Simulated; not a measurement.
# Rh4Hf4, r2SCAN: a self-consistent calculation at fixed positions

Program: an electronic-structure code (development build), plane waves with its own PAW datasets. The cell is strained, with displaced atoms. It was generated, and needn't be a real material.

## Input

Lengths are in Å, energies in eV and positions fractional. Keys for the starting density, mixing and convergence are left out.

```yaml
crystal:
  lattice:
    - [6.511765, 3.49596, 0.143242]
    - [0.230095, 6.531729, 0.250676]
    - [0.008952, 0.125338, 3.261793]
  atoms:
    - { symbol: Rh, position: [0.240314, 0.139642, 0.503475] }
    - { symbol: Rh, position: [0.241375, 0.619362, 0.46198] }
    - { symbol: Rh, position: [0.756973, 0.379169, 0.533772] }
    - { symbol: Rh, position: [0.751913, 0.876376, 0.517913] }
    - { symbol: Hf, position: [0.989071, 0.009228, 0.010253] }
    - { symbol: Hf, position: [0.009925, 0.487301, 0.019734] }
    - { symbol: Hf, position: [0.524046, 0.229576, 0.988475] }
    - { symbol: Hf, position: [0.508686, 0.752097, 0.011902] }
kpoints:
  mp_grid: { grid: [3, 3, 6], shift: [0.0, 0.0, 0.5] }
magnetization:
  spin_polarized: false
scf:
  occupations: { method: fermi_dirac }
  lower_state_search: "off"
hamiltonian:
  pseudopotentials: { kind: paw }
  xc: r2scan
basis:
  ecutwfc: 500
```

## Result

- Free energy: -88599.7370 eV per cell, -11074.9671 eV per atom (its zero depends on the PAW datasets)
- Energy extrapolated to zero smearing: -88599.6161 eV per cell
- Valence electrons: 172
- k-points at the start of the run: 27
- Spin: not polarised

Electrons near each atom are the smooth valence density's integral over a sphere (radii in Å: Rh 1.40, Hf 1.40). The spheres may overlap, only waves up to 11 Å⁻¹ are summed, and the values aren't ionic charges.

| Atom | Electrons |
|---|---|
| Rh 1 | 16.51 |
| Rh 2 | 16.40 |
| Rh 3 | 16.57 |
| Rh 4 | 16.58 |
| Hf 5 | 24.12 |
| Hf 6 | 24.17 |
| Hf 7 | 24.11 |
| Hf 8 | 24.02 |

Long-wave Fourier components of the smooth valence density, as the integral over the cell of the density times exp(-iG·r), in electrons:

| h k l | d, Å | Re | Im |
|---|---|---|---|
| 1 0 0 | 6.385 | 2.82 | 4.98 |
| 1 1 0 | 5.970 | -2.90 | 0.65 |
| 0 1 0 | 5.637 | 1.70 | -4.08 |
| 2 1 0 | 3.683 | 0.53 | 2.89 |
| 1 -1 0 | 3.451 | -3.50 | 7.16 |
| 0 0 1 | 3.255 | 27.6 | -2.25 |
| 1 2 0 | 3.252 | 27.2 | 2.81 |
| 2 0 0 | 3.192 | 26.0 | -8.53 |
| 2 2 0 | 2.985 | -3.00 | 4.00 |
| 1 1 1 | 2.947 | 1.32 | -0.49 |
| 0 1 1 | 2.902 | 8.09 | 1.00 |
| 1 0 1 | 2.901 | -7.50 | 0.44 |
| 1 0 -1 | 2.898 | 4.18 | 6.74 |
| 0 2 0 | 2.818 | -0.17 | -2.87 |

This state isn't known to be the ground state.
